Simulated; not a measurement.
# Se4Cr2Cu2, r2SCAN: a self-consistent calculation at fixed positions

Program: an electronic-structure code (development build), plane waves with its own PAW datasets. The cell is disordered. It was generated, and needn't be a real material.

## Input

Lengths are in Å, energies in eV and positions fractional. Keys for the starting density, mixing and convergence are left out.

```yaml
crystal:
  lattice:
    - [5.73263, -0.989539, 0.352215]
    - [0.670682, 5.631475, -1.360365]
    - [0.260024, 0.116157, 5.197684]
  atoms:
    - { symbol: Se, position: [0.525937, 0.331243, 0.627894] }
    - { symbol: Se, position: [0.186671, 0.798069, 0.066851] }
    - { symbol: Cr, position: [0.9141, 0.186042, 0.283624] }
    - { symbol: Cr, position: [0.603547, 0.978213, 0.898477] }
    - { symbol: Cu, position: [0.349071, 0.388073, 0.155836] }
    - { symbol: Cu, position: [0.755088, 0.642371, 0.183821] }
    - { symbol: Se, position: [0.039841, 0.37477, 0.78767] }
    - { symbol: Se, position: [2.5e-05, 0.781453, 0.614289] }
kpoints:
  mp_grid: { grid: [3, 3, 4], shift: [0.5, 0.5, 0.0] }
magnetization:
  spin_polarized: false
scf:
  occupations: { method: fermi_dirac, width: 0.1046 }
  lower_state_search: "off"
hamiltonian:
  pseudopotentials: { kind: paw }
  xc: r2scan
basis:
  ecutwfc: 500
```

## Result

- Free energy: -41932.0140 eV per cell, -5241.5017 eV per atom (its zero depends on the PAW datasets)
- Energy extrapolated to zero smearing: -41931.7969 eV per cell
- Valence electrons: 130
- k-points at the start of the run: 19
- Spin: not polarised

Electrons near each atom are the smooth valence density's integral over a sphere (radii in Å: Se 1.40, Cr 1.40, Cu 1.40). The spheres may overlap, only waves up to 11 Å⁻¹ are summed, and the values aren't ionic charges.

| Atom | Electrons |
|---|---|
| Se 1 | 14.80 |
| Se 2 | 14.93 |
| Cr 3 | 12.78 |
| Cr 4 | 12.73 |
| Cu 5 | 18.15 |
| Cu 6 | 18.15 |
| Se 7 | 14.86 |
| Se 8 | 14.83 |

Long-wave Fourier components of the smooth valence density, as its integral over the cell times exp(-iG·r), in electrons:

| h k l | d, Å | Re | Im |
|---|---|---|---|
| 1 0 0 | 5.790 | 10.5 | 2.78 |
| 0 1 0 | 5.702 | -17.2 | -2.31 |
| 0 0 1 | 5.071 | 19.4 | -7.77 |
| 0 1 -1 | 4.234 | -5.02 | 1.29 |
| 1 -1 0 | 4.156 | 9.53 | -9.84 |
| 1 0 1 | 4.007 | -5.17 | -7.06 |
| 1 1 0 | 3.975 | -2.82 | 22.3 |
| 1 0 -1 | 3.648 | -9.38 | -11.4 |
| 1 -1 1 | 3.616 | -4.50 | -10.1 |
| 0 1 1 | 3.461 | 5.61 | 17.5 |
| 1 1 -1 | 3.249 | -0.66 | 3.08 |
| 1 1 1 | 3.021 | -23.4 | -12.6 |
| 1 -1 -1 | 2.923 | -7.30 | 34.3 |
| 2 0 0 | 2.895 | 10.1 | -2.27 |

This state isn't known to be the ground state.
